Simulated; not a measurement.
# LiZnP, LDA: a self-consistent calculation at fixed positions

Program: an electronic-structure code (development build), plane waves with its own PAW datasets. The cell is strained, with displaced atoms. It was generated, and needn't be a real material.

## Input

Lengths are in Å, energies in eV and positions fractional. Keys for the starting density, mixing and convergence are left out.

```yaml
crystal:
  lattice:
    - [0.088634, 2.818028, 3.01049]
    - [2.994993, 0.034337, 3.064787]
    - [3.020238, 2.89757, 0.009092]
  atoms:
    - { symbol: Li, position: [0.737101, 0.736758, 0.762813] }
    - { symbol: Zn, position: [0.237723, 0.254696, 0.250037] }
    - { symbol: P, position: [0.000242, 0.992154, 0.998828] }
kpoints:
  mp_grid: { grid: [5, 5, 5], shift: [0.5, 0.0, 0.0] }
magnetization:
  spin_polarized: false
scf:
  occupations: { method: fermi_dirac }
  lower_state_search: "off"
hamiltonian:
  pseudopotentials: { kind: paw }
  xc: lda
basis:
  ecutwfc: 420
```

## Result

- Free energy: -4175.3473 eV per cell, -1391.7824 eV per atom (its zero depends on the PAW datasets)
- Energy extrapolated to zero smearing: -4175.3473 eV per cell
- Valence electrons: 20
- k-points at the start of the run: 63
- Spin: not polarised

Electrons near each atom are the smooth valence density's integral over a sphere (radii in Å: Li 1.40, Zn 1.40, P 1.39). The spheres may overlap, only waves up to 11 Å⁻¹ are summed, and the values aren't ionic charges.

| Atom | Electrons |
|---|---|
| Li 1 | 2.85 |
| Zn 2 | 11.25 |
| P 3 | 4.54 |

Long-wave Fourier components of the smooth valence density, as the integral over the cell of the density times exp(-iG·r), in electrons:

| h k l | d, Å | Re | Im |
|---|---|---|---|
| 1 1 1 | 3.448 | 2.11 | 7.17 |
| 0 0 1 | 3.437 | 2.52 | -7.02 |
| 0 1 0 | 3.392 | 1.87 | -6.88 |
| 1 0 0 | 3.311 | 2.70 | -6.90 |
| 1 1 0 | 3.032 | -8.42 | -0.62 |
| 0 1 1 | 2.961 | -8.43 | 0.35 |
| 1 0 1 | 2.839 | -8.36 | -0.62 |
| 1 2 1 | 2.142 | 8.73 | 0.42 |
| 1 0 -1 | 2.096 | 8.52 | 0.75 |
| 1 1 2 | 2.091 | 8.55 | 0.34 |
| 0 1 -1 | 2.089 | 8.51 | 0.07 |
| 2 1 1 | 2.056 | 8.32 | 1.08 |
| 1 -1 0 | 2.010 | 8.14 | 0.67 |
| 1 2 0 | 1.825 | 0.28 | 4.50 |

This state isn't known to be the ground state.
